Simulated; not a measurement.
# Fe2N4C2, r2SCAN: a self-consistent calculation at fixed positions

Program: an electronic-structure code (development build), plane waves with its own PAW datasets. The cell is disordered. It was generated, and needn't be a real material.

## Input

Lengths are in Å, energies in eV and positions fractional. Keys for the starting density, mixing and convergence are left out.

```yaml
crystal:
  lattice:
    - [3.959102, 0.259568, 0.253601]
    - [0.026788, 4.905458, -0.721947]
    - [-0.262738, 0.359865, 4.497251]
  atoms:
    - { symbol: Fe, position: [0.471098, 0.598704, 0.046785] }
    - { symbol: Fe, position: [0.939116, 0.004255, 0.147848] }
    - { symbol: "N", position: [0.975476, 0.549804, 0.342896] }
    - { symbol: "N", position: [0.593478, 0.742973, 0.561967] }
    - { symbol: "N", position: [0.0703, 0.858667, 0.632356] }
    - { symbol: "N", position: [0.582942, 0.320179, 0.454227] }
    - { symbol: C, position: [0.961362, 0.304442, 0.742733] }
    - { symbol: C, position: [0.43447, 0.084211, 0.797411] }
kpoints:
  mp_grid: { grid: [5, 4, 4], shift: [0.0, 0.0, 0.0] }
magnetization:
  spin_polarized: false
scf:
  occupations: { method: cold, width: 0.0319 }
  lower_state_search: "off"
hamiltonian:
  pseudopotentials: { kind: paw }
  xc: r2scan
basis:
  ecutwfc: 500
```

## Result

- Free energy: -10986.2784 eV per cell, -1373.2848 eV per atom (its zero depends on the PAW datasets)
- Energy extrapolated to zero smearing: -10986.2785 eV per cell
- Valence electrons: 60
- k-points at the start of the run: 42
- Spin: not polarised

Electrons near each atom are the smooth valence density's integral over a sphere (radii in Å: Fe 1.40, N 1.02, C 1.06). The spheres may overlap, only waves up to 11 Å⁻¹ are summed, and the values aren't ionic charges.

| Atom | Electrons |
|---|---|
| Fe 1 | 15.01 |
| Fe 2 | 15.05 |
| N 3 | 4.37 |
| N 4 | 4.37 |
| N 5 | 4.39 |
| N 6 | 4.36 |
| C 7 | 3.10 |
| C 8 | 3.16 |

Long-wave Fourier components of the smooth valence density, as the integral over the cell of the density times exp(-iG·r), in electrons:

| h k l | d, Å | Re | Im |
|---|---|---|---|
| 0 1 0 | 4.938 | 0.89 | 8.10 |
| 0 0 1 | 4.509 | 9.00 | -8.84 |
| 1 0 0 | 3.968 | 0.13 | 5.04 |
| 0 1 -1 | 3.447 | -1.45 | 4.48 |
| 0 1 1 | 3.224 | 2.19 | 2.69 |
| 1 1 0 | 3.190 | 19.8 | -1.77 |
| 1 -1 0 | 3.004 | 15.3 | 7.56 |
| 1 0 1 | 3.001 | 0.74 | -7.78 |
| 1 0 -1 | 2.957 | -7.78 | 3.54 |
| 1 1 -1 | 2.644 | 9.25 | 7.13 |
| 1 1 1 | 2.567 | 17.1 | -11.7 |
| 1 -1 1 | 2.562 | 16.5 | 3.77 |
| 0 2 0 | 2.469 | 10.1 | -7.51 |
| 1 -1 -1 | 2.442 | 6.92 | 19.5 |

This state isn't known to be the ground state. Spin polarisation was switched off, and a magnetic state may lie much lower.
